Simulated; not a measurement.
# Ti4S8Li4, PBE: a self-consistent calculation at fixed positions

Program: an electronic-structure code (development build), plane waves with its own PAW datasets. The cell is a slab in vacuum. It was generated, and needn't be a real material.

## Input

Lengths are in Å, energies in eV and positions fractional. Keys for the starting density, mixing and convergence are left out.

```yaml
crystal:
  lattice:
    - [3.502255, 0.0, 0.0]
    - [0.011386, 6.277231, 0.0]
    - [0.0, 0.0, 28.12161959]
  atoms:
    - { symbol: Ti, position: [0.392273, 0.993243, 0.3757061], spin: 1.0 }
    - { symbol: Ti, position: [0.909255, 0.006728, 0.48329424], spin: 1.0 }
    - { symbol: Ti, position: [0.436825, 0.978523, 0.59357863], spin: 1.0 }
    - { symbol: Ti, position: [0.861345, 0.988963, 0.69774145], spin: 1.0 }
    - { symbol: S, position: [0.434634, 0.222767, 0.30225855] }
    - { symbol: S, position: [0.91968, 0.253124, 0.40878408] }
    - { symbol: S, position: [0.394028, 0.239289, 0.52025332] }
    - { symbol: S, position: [0.871931, 0.239873, 0.62519673] }
    - { symbol: S, position: [0.905926, 0.760756, 0.34100408] }
    - { symbol: S, position: [0.377669, 0.772692, 0.44568117] }
    - { symbol: S, position: [0.882617, 0.760796, 0.55575077] }
    - { symbol: S, position: [0.346671, 0.796575, 0.66491231] }
    - { symbol: Li, position: [0.420453, 0.519009, 0.37468016] }
    - { symbol: Li, position: [0.909631, 0.473946, 0.48902639] }
    - { symbol: Li, position: [0.397692, 0.491605, 0.59156081] }
    - { symbol: Li, position: [0.817653, 0.478936, 0.69401926] }
kpoints:
  mp_grid: { grid: [5, 3, 1], shift: [0.0, 0.0, 0.0] }
magnetization:
  spin_polarized: true
scf:
  occupations: { method: gaussian, width: 0.1738 }
hamiltonian:
  pseudopotentials: { kind: paw }
  xc: pbe
efield:
  axis: 3
  dipole_correction: true
basis:
  ecutwfc: 420
```

## Result

- Free energy: -18050.0230 eV per cell, -1128.1264 eV per atom (its zero depends on the PAW datasets)
- Energy extrapolated to zero smearing: -18049.9608 eV per cell
- Valence electrons: 108
- k-points at the start of the run: 8
- Spin: collinear
- Total spin moment of the cell: about 1.8 μB

Electrons near each atom are the smooth valence density's integral over a sphere (radii in Å: Ti 1.40, S 1.32, Li 1.40). The spheres may overlap, only waves up to 11 Å⁻¹ are summed, and the values aren't ionic charges. The spin moments are the program's own, from other spheres that don't overlap.

| Atom | Electrons | Spin moment, μB |
|---|---|---|
| Ti 1 | 10.87 | -0.02 |
| Ti 2 | 10.84 | -0.17 |
| Ti 3 | 11.05 | -0.11 |
| Ti 4 | 10.90 | 1.05 |
| S 5 | 4.95 | 0.06 |
| S 6 | 5.34 | 0.01 |
| S 7 | 5.43 | 0.01 |
| S 8 | 5.41 | 0.00 |
| S 9 | 5.26 | 0.01 |
| S 10 | 5.42 | 0.01 |
| S 11 | 5.45 | 0.00 |
| S 12 | 5.59 | 0.00 |
| Li 13 | 2.80 | 0.00 |
| Li 14 | 2.77 | 0.00 |
| Li 15 | 2.76 | 0.00 |
| Li 16 | 2.51 | 0.03 |

Long-wave Fourier components of the smooth valence density, as its integral over the cell times exp(-iG·r), in electrons:

| h k l | d, Å | Re | Im |
|---|---|---|---|
| 0 0 1 | 28.122 | -77.0 | 6.57 |
| 0 0 2 | 14.061 | 15.7 | -3.39 |
| 0 0 3 | 9.374 | 20.4 | -4.67 |
| 0 0 4 | 7.030 | -14.2 | 5.40 |
| 0 1 0 | 6.277 | 35.7 | 1.28 |
| 0 1 1 | 6.127 | -28.5 | 4.75 |
| 0 1 -1 | 6.127 | -21.2 | -6.86 |
| 0 1 2 | 5.732 | 5.61 | -3.28 |
| 0 1 -2 | 5.732 | 2.03 | 2.62 |
| 0 0 5 | 5.624 | -4.83 | 2.90 |
| 0 1 3 | 5.216 | 10.1 | -1.74 |
| 0 1 -3 | 5.216 | 4.93 | 7.12 |
| 0 0 6 | 4.687 | 8.54 | -8.39 |
| 0 1 4 | 4.682 | -6.56 | 2.38 |

This state isn't known to be the ground state.
